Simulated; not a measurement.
# CdCF2, PBE: a self-consistent calculation at fixed positions

Program: an electronic-structure code (development build), plane waves with its own PAW datasets. The cell is a known structure type with other elements put in, then strained and with its atoms displaced. It was generated, and needn't be a real material.

## Input

Lengths are in Å, energies in eV and positions fractional. Keys for the starting density, mixing and convergence are left out.

```yaml
crystal:
  lattice:
    - [3.695846, -0.025613, 0.012767]
    - [-1.870104, 3.182893, -0.010431]
    - [0.032327, -2.119809, 5.030758]
  atoms:
    - { symbol: Cd, position: [0.996529, 0.997186, 0.990224] }
    - { symbol: C, position: [0.514972, 0.027033, 0.529538] }
    - { symbol: F, position: [0.39057, 0.838991, 0.257476] }
    - { symbol: F, position: [0.583677, 0.145647, 0.73575] }
kpoints:
  mp_grid: { grid: [6, 6, 4], shift: [0.5, 0.5, 0.0] }
magnetization:
  spin_polarized: false
scf:
  occupations: { method: fermi_dirac }
  lower_state_search: "off"
hamiltonian:
  pseudopotentials: { kind: paw }
  xc: pbe
basis:
  ecutwfc: 420
```

## Result

- Free energy: -10107.9045 eV per cell, -2526.9761 eV per atom (its zero depends on the PAW datasets)
- Energy extrapolated to zero smearing: -10107.8750 eV per cell
- Valence electrons: 38
- k-points at the start of the run: 72
- Spin: not polarised

Electrons near each atom are the smooth valence density's integral over a sphere (radii in Å: Cd 1.40, C 1.06, F 0.96). The spheres may overlap, only waves up to 11 Å⁻¹ are summed, and the values aren't ionic charges.

| Atom | Electrons |
|---|---|
| Cd 1 | 18.76 |
| C 2 | 6.34 |
| F 3 | 6.79 |
| F 4 | 7.26 |

Long-wave Fourier components of the smooth valence density, as its integral over the cell times exp(-iG·r), in electrons:

| h k l | d, Å | Re | Im |
|---|---|---|---|
| 0 0 1 | 5.028 | 13.0 | 1.50 |
| 1 -1 0 | 3.137 | 1.64 | -0.41 |
| 1 0 0 | 3.108 | 2.90 | -0.17 |
| 0 1 -1 | 3.104 | 2.44 | -0.75 |
| 1 -1 1 | 2.963 | 19.7 | 1.00 |
| 1 0 -1 | 2.920 | 21.7 | -0.13 |
| 0 1 0 | 2.920 | 21.1 | 0.21 |
| 0 0 2 | 2.514 | 4.02 | 0.49 |
| 1 -1 -1 | 2.437 | 10.3 | -0.33 |
| 1 0 1 | 2.434 | 8.17 | -0.02 |
| 0 1 -2 | 2.429 | 8.70 | -1.04 |
| 1 -1 2 | 2.207 | 16.6 | 2.32 |
| 0 1 1 | 2.183 | 15.7 | 1.84 |
| 1 0 -2 | 2.181 | 15.2 | -1.11 |

This state isn't known to be the ground state.
